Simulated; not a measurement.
# YB2Dy3, PBE: a self-consistent calculation at fixed positions

Program: an electronic-structure code (development build), plane waves with its own PAW datasets. The cell is a known structure type with other elements put in, then strained and with its atoms displaced. It was generated, and needn't be a real material.

## Input

Lengths are in Å, energies in eV and positions fractional. Keys for the starting density, mixing and convergence are left out.

```yaml
crystal:
  lattice:
    - [6.201701, 0.112678, 0.068765]
    - [-3.003268, 5.20982, -0.274933]
    - [0.037989, -0.153452, 3.627411]
  atoms:
    - { symbol: "Y", position: [0.008775, 0.024205, 0.970521] }
    - { symbol: B, position: [0.29546, 0.645308, 0.004419] }
    - { symbol: B, position: [0.678025, 0.339862, 0.030523] }
    - { symbol: Dy, position: [0.472275, 0.990923, 0.484027] }
    - { symbol: Dy, position: [0.477586, 0.478534, 0.481017] }
    - { symbol: Dy, position: [0.996908, 0.515321, 0.501357] }
kpoints:
  mp_grid: { grid: [4, 4, 5], shift: [0.0, 0.5, 0.0] }
magnetization:
  spin_polarized: true
scf:
  occupations: { method: gaussian, width: 0.1299 }
hamiltonian:
  pseudopotentials: { kind: paw }
  xc: pbe
basis:
  ecutwfc: 420
```

## Result

- Free energy: -35974.7589 eV per cell, -5995.7932 eV per atom (its zero depends on the PAW datasets)
- Energy extrapolated to zero smearing: -35974.6761 eV per cell
- Valence electrons: 77
- k-points at the start of the run: 40
- Spin: collinear
- Total spin moment of the cell: about 14.7 μB

Electrons near each atom are the smooth valence density's integral over a sphere (radii in Å: Y 1.40, B 1.15, Dy 1.40). The spheres may overlap, only waves up to 11 Å⁻¹ are summed, and the values aren't ionic charges. The spin moments are the program's own, from other spheres that don't overlap.

| Atom | Electrons | Spin moment, μB |
|---|---|---|
| Y 1 | 8.86 | -0.01 |
| B 2 | 2.76 | -0.01 |
| B 3 | 2.72 | -0.03 |
| Dy 4 | 18.09 | 4.73 |
| Dy 5 | 18.11 | 4.74 |
| Dy 6 | 18.17 | 4.77 |

Long-wave Fourier components of the smooth valence density, as its integral over the cell times exp(-iG·r), in electrons:

| h k l | d, Å | Re | Im |
|---|---|---|---|
| 1 0 0 | 5.428 | -9.88 | -5.64 |
| 1 -1 0 | 5.250 | -11.0 | -3.11 |
| 0 1 0 | 5.248 | -11.2 | -1.09 |
| 0 0 1 | 3.616 | -32.5 | -2.31 |
| 0 1 -1 | 3.109 | 16.4 | -2.39 |
| 2 -1 0 | 3.099 | -4.67 | 0.68 |
| 1 1 0 | 3.098 | -4.62 | 0.79 |
| 1 -1 1 | 3.072 | 15.8 | 4.18 |
| 1 0 -1 | 3.044 | 16.5 | -0.63 |
| 1 -2 0 | 2.998 | -4.64 | 4.78 |
| 1 0 1 | 2.976 | 16.0 | 7.19 |
| 1 -1 -1 | 2.892 | 15.9 | 2.50 |
| 0 1 1 | 2.862 | 15.1 | 0.20 |
| 2 0 0 | 2.714 | 36.5 | 6.83 |

This state isn't known to be the ground state. An open f shell has many self-consistent states, and a run often ends in a higher one.
